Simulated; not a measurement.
# Pt3La, r2SCAN: a self-consistent calculation at fixed positions

Program: an electronic-structure code (development build), plane waves with its own PAW datasets. The cell is disordered. It was generated, and needn't be a real material.

## Input

Lengths are in Å, energies in eV and positions fractional. Keys for the starting density, mixing and convergence are left out.

```yaml
crystal:
  lattice:
    - [4.571456, 0.613216, 0.783628]
    - [-0.376974, 4.355877, -0.716091]
    - [-0.063956, -0.066838, 3.625387]
  atoms:
    - { symbol: Pt, position: [0.753264, 0.733452, 0.259148] }
    - { symbol: Pt, position: [0.402643, 0.118781, 0.20965] }
    - { symbol: Pt, position: [0.443365, 0.525833, 0.739836] }
    - { symbol: La, position: [0.946765, 0.173069, 0.805361] }
kpoints:
  mp_grid: { grid: [4, 4, 5], shift: [0.0, 0.0, 0.0] }
magnetization:
  spin_polarized: false
scf:
  occupations: { method: cold, width: 0.0228 }
  lower_state_search: "off"
hamiltonian:
  pseudopotentials: { kind: paw }
  xc: r2scan
basis:
  ecutwfc: 500
```

## Result

- Free energy: -43875.3619 eV per cell, -10968.8405 eV per atom (its zero depends on the PAW datasets)
- Energy extrapolated to zero smearing: -43875.3618 eV per cell
- Valence electrons: 65
- k-points at the start of the run: 42
- Spin: not polarised

Electrons near each atom are the smooth valence density's integral over a sphere (radii in Å: Pt 1.40, La 1.40). The spheres may overlap, only waves up to 11 Å⁻¹ are summed, and the values aren't ionic charges.

| Atom | Electrons |
|---|---|
| Pt 1 | 17.47 |
| Pt 2 | 17.47 |
| Pt 3 | 17.39 |
| La 4 | 8.62 |

Long-wave Fourier components of the smooth valence density, as its integral over the cell times exp(-iG·r), in electrons:

| h k l | d, Å | Re | Im |
|---|---|---|---|
| 1 0 0 | 4.622 | -18.5 | 3.36 |
| 0 1 0 | 4.355 | -1.96 | 0.88 |
| 0 0 1 | 3.526 | 3.39 | -7.16 |
| 1 1 0 | 3.245 | -8.40 | -0.21 |
| 1 -1 0 | 3.099 | 19.2 | -2.65 |
| 1 0 1 | 3.038 | 7.14 | 0.34 |
| 0 1 -1 | 3.025 | -1.98 | 11.9 |
| 1 -1 1 | 2.655 | -19.4 | -0.38 |
| 1 0 -1 | 2.616 | -6.85 | -2.48 |
| 0 1 1 | 2.524 | 6.72 | -16.2 |
| 1 1 -1 | 2.423 | -1.98 | -27.3 |
| 1 1 1 | 2.355 | -1.16 | 25.5 |
| 2 0 0 | 2.311 | 2.37 | 14.4 |
| 0 2 0 | 2.177 | -0.69 | -12.8 |

This state isn't known to be the ground state.
